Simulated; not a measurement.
# O6Ti2Co2, r2SCAN: a self-consistent calculation at fixed positions

Program: an electronic-structure code (development build), plane waves with its own PAW datasets. The cell is a slab in vacuum. It was generated, and needn't be a real material.

## Input

Lengths are in Å, energies in eV and positions fractional. Keys for the starting density, mixing and convergence are left out.

```yaml
crystal:
  lattice:
    - [5.560715, 0.0, 0.0]
    - [0.99609, 7.469858, 0.0]
    - [0.0, 0.0, 19.00122098]
  atoms:
    - { symbol: O, position: [0.286343, 0.323021, 0.45488294] }
    - { symbol: O, position: [0.619637, 0.027687, 0.44733967] }
    - { symbol: O, position: [0.923258, 0.69193, 0.46165794] }
    - { symbol: O, position: [0.081791, 0.032969, 0.49400673] }
    - { symbol: O, position: [0.784628, 0.354305, 0.50193034] }
    - { symbol: O, position: [0.492974, 0.650656, 0.48585741] }
    - { symbol: Ti, position: [0.765113, 0.62402, 0.53827856] }
    - { symbol: Ti, position: [0.119255, 0.25307, 0.5402479] }
    - { symbol: Co, position: [0.135337, 0.780236, 0.5396308] }
    - { symbol: Co, position: [0.72064, 0.096097, 0.55266033] }
kpoints:
  mp_grid: { grid: [3, 3, 1], shift: [0.0, 0.0, 0.0] }
magnetization:
  spin_polarized: false
scf:
  occupations: { method: cold, width: 0.0848 }
  lower_state_search: "off"
hamiltonian:
  pseudopotentials: { kind: paw }
  xc: r2scan
efield:
  axis: 3
  dipole_correction: true
basis:
  ecutwfc: 500
```

## Result

- Free energy: -18665.7157 eV per cell, -1866.5716 eV per atom (its zero depends on the PAW datasets)
- Energy extrapolated to zero smearing: -18665.7182 eV per cell
- Valence electrons: 94
- k-points at the start of the run: 5
- Spin: not polarised

Electrons near each atom are the smooth valence density's integral over a sphere (radii in Å: O 0.95, Ti 1.40, Co 1.39). The spheres may overlap, only waves up to 11 Å⁻¹ are summed, and the values aren't ionic charges.

| Atom | Electrons |
|---|---|
| O 1 | 5.31 |
| O 2 | 5.16 |
| O 3 | 5.49 |
| O 4 | 5.48 |
| O 5 | 5.48 |
| O 6 | 5.49 |
| Ti 7 | 11.66 |
| Ti 8 | 11.12 |
| Co 9 | 16.17 |
| Co 10 | 16.01 |

Long-wave Fourier components of the smooth valence density, as the integral over the cell of the density times exp(-iG·r), in electrons:

| h k l | d, Å | Re | Im |
|---|---|---|---|
| 0 0 1 | 19.001 | -90.1 | 9.30 |
| 0 0 2 | 9.501 | 79.1 | -17.1 |
| 0 1 0 | 7.470 | 8.17 | 1.67 |
| 0 1 1 | 6.952 | -7.61 | 0.78 |
| 0 1 -1 | 6.952 | -7.20 | -4.49 |
| 0 0 3 | 6.334 | -63.0 | 22.6 |
| 0 1 2 | 5.872 | 5.71 | -2.52 |
| 0 1 -2 | 5.872 | 4.83 | 7.24 |
| 1 0 0 | 5.512 | 15.6 | 10.1 |
| 1 0 1 | 5.294 | -17.7 | -5.02 |
| 1 0 -1 | 5.294 | -12.5 | -13.8 |
| 0 1 3 | 4.831 | -2.93 | 3.40 |
| 0 1 -3 | 4.831 | -1.46 | -9.47 |
| 1 0 2 | 4.768 | 18.6 | -0.73 |

This state isn't known to be the ground state. Spin polarisation was switched off, and a magnetic state may lie much lower.
